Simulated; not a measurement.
# Ag2I4Al2, a composed functional: a self-consistent calculation at fixed positions

Program: an electronic-structure code (development build), plane waves with its own PAW datasets. The cell is a known structure type with other elements put in, then strained and with its atoms displaced. It was generated, and needn't be a real material.

## Input

Lengths are in Å, energies in eV and positions fractional. Keys for the starting density, mixing and convergence are left out.

```yaml
crystal:
  lattice:
    - [0.039778, 6.832856, -0.058283]
    - [6.870868, 0.039778, 0.038142]
    - [3.420901, 3.488914, -6.194345]
  atoms:
    - { symbol: Ag, position: [0.007257, 0.032152, 0.996213] }
    - { symbol: Ag, position: [0.811018, 0.215742, 0.510494] }
    - { symbol: I, position: [0.321744, 0.379643, 0.789671] }
    - { symbol: I, position: [0.594542, 0.09958, 0.28562] }
    - { symbol: I, position: [0.895756, 0.844587, 0.71538] }
    - { symbol: I, position: [0.144224, 0.600751, 0.288425] }
    - { symbol: Al, position: [0.525079, 0.512294, 0.98382] }
    - { symbol: Al, position: [0.199292, 0.705734, 0.559226] }
kpoints:
  mp_grid: { grid: [3, 3, 3], shift: [0.0, 0.0, 0.5] }
magnetization:
  spin_polarized: false
scf:
  occupations: { method: fermi_dirac }
  lower_state_search: "off"
hamiltonian:
  pseudopotentials: { kind: paw }
  xc: { exchange: r2scan, correlation: pbe }
basis:
  ecutwfc: 500
```

## Result

- Free energy: -46394.1600 eV per cell, -5799.2700 eV per atom (its zero depends on the PAW datasets)
- Energy extrapolated to zero smearing: -46394.0958 eV per cell
- Valence electrons: 112
- k-points at the start of the run: 14
- Spin: not polarised

Electrons near each atom are the smooth valence density's integral over a sphere (radii in Å: Ag 1.40, I 1.40, Al 1.40). The spheres may overlap, only waves up to 11 Å⁻¹ are summed, and the values aren't ionic charges.

| Atom | Electrons |
|---|---|
| Ag 1 | 17.95 |
| Ag 2 | 17.98 |
| I 3 | 15.19 |
| I 4 | 15.08 |
| I 5 | 15.32 |
| I 6 | 15.13 |
| Al 7 | 1.86 |
| Al 8 | 2.23 |

Long-wave Fourier components of the smooth valence density, as its integral over the cell times exp(-iG·r), in electrons:

| h k l | d, Å | Re | Im |
|---|---|---|---|
| 0 0 1 | 6.183 | -6.21 | 2.36 |
| 0 1 0 | 6.035 | 15.4 | -15.9 |
| 1 0 1 | 6.024 | 5.11 | -9.63 |
| 0 1 1 | 5.977 | 5.78 | 4.03 |
| 1 0 0 | 5.937 | 23.9 | 5.82 |
| 1 1 1 | 4.873 | 0.30 | -5.99 |
| 1 -1 0 | 4.816 | 1.36 | 15.1 |
| 1 -1 1 | 3.837 | 35.9 | 39.7 |
| 1 1 2 | 3.835 | 27.3 | -52.8 |
| 1 1 0 | 3.820 | 21.4 | 41.1 |
| 1 -1 -1 | 3.763 | 32.0 | -48.8 |
| 1 0 2 | 3.557 | 27.5 | 9.25 |
| 0 1 -1 | 3.552 | 7.70 | 7.53 |
| 0 1 2 | 3.517 | 23.3 | -24.1 |

This state isn't known to be the ground state.
